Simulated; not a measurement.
# Bi2O4BrLi, PBE: a self-consistent calculation at fixed positions

Program: an electronic-structure code (development build), plane waves with its own PAW datasets. The cell is a slab in vacuum. It was generated, and needn't be a real material.

## Input

Lengths are in Å, energies in eV and positions fractional. Keys for the starting density, mixing and convergence are left out.

```yaml
crystal:
  lattice:
    - [9.227702, 0.0, 0.0]
    - [-0.165636, -3.694599, 0.0]
    - [0.0, 0.0, 17.03186147]
  atoms:
    - { symbol: Bi, position: [0.744087, 0.502545, 0.4444414] }
    - { symbol: Bi, position: [0.270576, 0.506759, 0.4458461] }
    - { symbol: O, position: [0.863837, 0.510814, 0.5529247] }
    - { symbol: O, position: [0.858588, 0.016195, 0.44369066] }
    - { symbol: O, position: [0.149894, 0.502371, 0.5526052] }
    - { symbol: O, position: [0.145329, 0.003034, 0.44564307] }
    - { symbol: Br, position: [0.503859, 0.00613, 0.55630934] }
    - { symbol: Li, position: [0.013697, 0.996375, 0.55423889] }
kpoints:
  mp_grid: { grid: [2, 5, 1], shift: [0.0, 0.0, 0.0] }
magnetization:
  spin_polarized: false
scf:
  occupations: { method: fermi_dirac }
hamiltonian:
  pseudopotentials: { kind: paw }
  xc: pbe
basis:
  ecutwfc: 420
efield:
  axis: 3
  dipole_correction: true
```

## Result

- Free energy: -30045.2597 eV per cell, -3755.6575 eV per atom (its zero depends on the PAW datasets)
- Energy extrapolated to zero smearing: -30045.0992 eV per cell
- Valence electrons: 64
- k-points at the start of the run: 6
- Spin: not polarised

Electrons near each atom are the smooth valence density's integral over a sphere (radii in Å: Bi 1.40, O 0.95, Br 1.40, Li 1.40). The spheres may overlap, only waves up to 11 Å⁻¹ are summed, and the values aren't ionic charges.

| Atom | Electrons |
|---|---|
| Bi 1 | 12.82 |
| Bi 2 | 12.78 |
| O 3 | 5.40 |
| O 4 | 5.58 |
| O 5 | 5.42 |
| O 6 | 5.55 |
| Br 7 | 5.91 |
| Li 8 | 2.69 |

Long-wave Fourier components of the smooth valence density, as its integral over the cell times exp(-iG·r), in electrons:

| h k l | d, Å | Re | Im |
|---|---|---|---|
| 0 0 1 | 17.032 | -59.2 | -6.57 |
| 1 0 0 | 9.218 | 8.72 | -0.38 |
| 0 0 2 | 8.516 | 46.0 | 11.6 |
| 1 0 1 | 8.107 | -8.00 | -0.30 |
| 1 0 -1 | 8.107 | -8.55 | 1.14 |
| 1 0 2 | 6.255 | 6.48 | 0.58 |
| 1 0 -2 | 6.255 | 7.42 | -1.62 |
| 0 0 3 | 5.677 | -28.0 | -14.1 |
| 1 0 3 | 4.834 | -4.29 | -0.36 |
| 1 0 -3 | 4.834 | -5.34 | 1.59 |
| 2 0 0 | 4.609 | -19.2 | 1.62 |
| 2 0 1 | 4.449 | 18.6 | 7.89 |
| 2 0 -1 | 4.449 | 17.0 | -10.8 |
| 0 0 4 | 4.258 | 9.47 | 14.1 |

This state isn't known to be the ground state.
